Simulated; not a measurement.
# P2Pd2Sr, PBE: a self-consistent calculation at fixed positions

Program: an electronic-structure code (development build), plane waves with its own PAW datasets. The cell is strained, with displaced atoms. It was generated, and needn't be a real material.

## Input

Lengths are in Å, energies in eV and positions fractional. Keys for the starting density, mixing and convergence are left out.

```yaml
crystal:
  lattice:
    - [0.001164, 4.258485, -0.009083]
    - [4.369664, 0.001164, -0.010462]
    - [2.197402, 2.140232, -4.970828]
  atoms:
    - { symbol: P, position: [0.350145, 0.369724, 0.226347] }
    - { symbol: P, position: [0.633284, 0.631179, 0.756282] }
    - { symbol: Pd, position: [0.702346, 0.241094, 0.51446] }
    - { symbol: Pd, position: [0.217016, 0.760094, 0.501573] }
    - { symbol: Sr, position: [0.031815, 0.981782, 0.016475] }
kpoints:
  mp_grid: { grid: [5, 5, 4], shift: [0.0, 0.0, 0.0] }
magnetization:
  spin_polarized: false
scf:
  occupations: { method: fermi_dirac }
  lower_state_search: "off"
hamiltonian:
  pseudopotentials: { kind: paw }
  xc: pbe
basis:
  ecutwfc: 420
```

## Result

- Free energy: -19005.1301 eV per cell, -3801.0260 eV per atom (its zero depends on the PAW datasets)
- Energy extrapolated to zero smearing: -19005.0921 eV per cell
- Valence electrons: 56
- k-points at the start of the run: 51
- Spin: not polarised

Electrons near each atom are the smooth valence density's integral over a sphere (radii in Å: P 1.39, Pd 1.40, Sr 1.40). The spheres may overlap, only waves up to 11 Å⁻¹ are summed, and the values aren't ionic charges.

| Atom | Electrons |
|---|---|
| P 1 | 4.63 |
| P 2 | 4.75 |
| Pd 3 | 17.38 |
| Pd 4 | 17.43 |
| Sr 5 | 8.12 |

Long-wave Fourier components of the smooth valence density, as its integral over the cell times exp(-iG·r), in electrons:

| h k l | d, Å | Re | Im |
|---|---|---|---|
| 0 0 1 | 4.961 | -22.5 | 0.82 |
| 0 1 1 | 4.006 | 1.18 | -0.11 |
| 0 1 0 | 3.992 | 3.96 | 0.70 |
| 1 0 1 | 3.919 | 1.39 | -2.30 |
| 1 0 0 | 3.907 | 1.27 | -1.74 |
| 1 1 1 | 3.050 | -15.0 | -5.21 |
| 1 -1 0 | 3.049 | -14.8 | -7.31 |
| 0 1 2 | 2.643 | 4.74 | -0.17 |
| 0 1 -1 | 2.631 | 3.32 | 0.63 |
| 1 0 2 | 2.617 | 5.35 | -1.20 |
| 1 0 -1 | 2.607 | 7.20 | 0.17 |
| 1 1 2 | 2.606 | 24.8 | 2.09 |
| 1 -1 -1 | 2.598 | 23.3 | 5.44 |
| 1 -1 1 | 2.597 | 23.9 | 2.72 |

This state isn't known to be the ground state.
